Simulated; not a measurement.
# VF4, r2SCAN: a self-consistent calculation at fixed positions

Program: an electronic-structure code (development build), plane waves with its own PAW datasets. The system is an isolated atom, molecule or cluster in a periodic box.

## Input

Lengths are in Å, energies in eV and positions fractional. Keys for the starting density, mixing and convergence are left out.

```yaml
crystal:
  lattice:
    - [12.95589, 0.0, 0.0]
    - [0.0, 15.755083, 0.0]
    - [0.0, 0.0, 15.673284]
  atoms:
    - { symbol: V, position: [0.489712506, 0.505632206, 0.499195397], spin: 2 }
    - { symbol: F, position: [0.459476118, 0.447999045, 0.621645836] }
    - { symbol: F, position: [0.535618529, 0.623610227, 0.568189539] }
    - { symbol: F, position: [0.542289094, 0.559403187, 0.378354164] }
    - { symbol: F, position: [0.457710906, 0.376389773, 0.435403596] }
kpoints:
  mp_grid: { grid: [1, 1, 1], shift: [0.0, 0.0, 0.0] }
magnetization:
  spin_polarized: true
scf:
  occupations: { method: gaussian, width: 0.0891 }
hamiltonian:
  pseudopotentials: { kind: paw }
  xc: r2scan
total_charge: 1
basis:
  ecutwfc: 500
```

## Result

- Free energy: -6139.7208 eV per cell, -1227.9442 eV per atom (its zero depends on the PAW datasets)
- Energy extrapolated to zero smearing: -6139.7164 eV per cell
- Valence electrons: 40
- k-points at the start of the run: 1
- Spin: collinear
- Total spin moment of the cell: about 0.0 μB

Electrons near each atom are the smooth valence density's integral over a sphere (radii in Å: V 1.40, F 0.96). The spheres may overlap, only waves up to 11 Å⁻¹ are summed, and the values aren't ionic charges. The spin moments are the program's own, from other spheres that don't overlap.

| Atom | Electrons | Spin moment, μB |
|---|---|---|
| V 1 | 11.13 | 1.67 |
| F 2 | 6.43 | -0.44 |
| F 3 | 6.42 | -0.47 |
| F 4 | 6.43 | -0.47 |
| F 5 | 6.37 | -0.63 |

Long-wave Fourier components of the smooth valence density, as its integral over the cell times exp(-iG·r), in electrons:

| h k l | d, Å | Re | Im |
|---|---|---|---|
| 0 1 0 | 15.755 | -34.6 | 0.75 |
| 0 0 1 | 15.673 | -34.4 | 0.12 |
| 1 0 0 | 12.956 | -38.4 | -0.91 |
| 0 1 1 | 11.111 | 29.1 | -0.76 |
| 0 1 -1 | 11.111 | 30.4 | -0.46 |
| 1 1 0 | 10.007 | 29.8 | 0.08 |
| 1 -1 0 | 10.007 | 36.9 | 1.62 |
| 1 0 1 | 9.986 | 34.2 | 0.76 |
| 1 0 -1 | 9.986 | 32.0 | 1.06 |
| 1 1 1 | 8.434 | -26.4 | 0.08 |
| 1 1 -1 | 8.434 | -24.9 | -0.51 |
| 1 -1 1 | 8.434 | -33.6 | -1.43 |
| 1 -1 -1 | 8.434 | -29.7 | -1.53 |
| 0 2 0 | 7.878 | 21.6 | -1.31 |

This state isn't known to be the ground state.
